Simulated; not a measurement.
# SnMnCo2, a composed functional: a self-consistent calculation at fixed positions

Program: an electronic-structure code (development build), plane waves with its own PAW datasets. The cell matches entry 1525316 of the Crystallography Open Database, at 0.996 times its volume per atom.

## Input

Lengths are in Å, energies in eV and positions fractional. Keys for the starting density, mixing and convergence are left out.

```yaml
crystal:
  lattice:
    - [0.0, 3.001246, 3.001246]
    - [3.001246, 0.0, 3.001246]
    - [3.001246, 3.001246, 0.0]
  atoms:
    - { symbol: Sn, position: [0.5, 0.5, 0.5] }
    - { symbol: Mn, position: [0.0, 0.0, 0.0] }
    - { symbol: Co, position: [0.25, 0.25, 0.25] }
    - { symbol: Co, position: [0.75, 0.75, 0.75] }
kpoints:
  mp_grid: { grid: [3, 3, 3], shift: [0, 0, 0] }
magnetization:
  spin_polarized: false
scf:
  occupations: { method: fermi_dirac }
hamiltonian:
  pseudopotentials: { kind: paw }
  xc: { exchange: pbesol, correlation: pbesol, exx: { coeff: 0.289 } }
basis:
  ecutwfc: 420
```

## Result

The hybrid ran on the mesh above. Its free energy and density were then corrected to a 5×5×5 mesh, by adding the change that a PBEsol run showed between the two meshes.

- Free energy: -20054.2837 eV per cell, -5013.5709 eV per atom (its zero depends on the PAW datasets)
- Valence electrons: 63
- k-points at the start of the run: 4
- Spin: not polarised

Electrons near each atom are the smooth valence density's integral over a sphere (radii in Å: Sn 1.40, Mn 1.40, Co 1.39). The spheres may overlap, only waves up to 11 Å⁻¹ are summed, and the values aren't ionic charges.

| Atom | Electrons |
|---|---|
| Sn 1 | 12.62 |
| Mn 2 | 14.52 |
| Co 3 | 16.94 |
| Co 4 | 16.94 |

Long-wave Fourier components of the smooth valence density, as its integral over the cell times exp(-iG·r), in electrons:

| h k l | d, Å | Re | Im |
|---|---|---|---|
| 0 0 1 | 3.466 | 2.12 | 0.00 |
| 0 1 0 | 3.466 | 2.12 | 0.00 |
| 1 0 0 | 3.466 | 2.12 | 0.00 |
| 1 1 1 | 3.466 | 2.12 | 0.00 |
| 0 1 1 | 3.001 | -6.89 | 0.00 |
| 1 0 1 | 3.001 | -6.89 | 0.00 |
| 1 1 0 | 3.001 | -6.89 | 0.00 |
| 0 1 -1 | 2.122 | 33.7 | 0.00 |
| 1 0 -1 | 2.122 | 33.7 | 0.00 |
| 1 1 2 | 2.122 | 33.7 | 0.00 |
| 1 2 1 | 2.122 | 33.7 | 0.00 |
| 1 -1 0 | 2.122 | 33.7 | 0.00 |
| 2 1 1 | 2.122 | 33.7 | 0.00 |
| 0 1 2 | 1.810 | 2.16 | 0.00 |

This state isn't known to be the ground state.
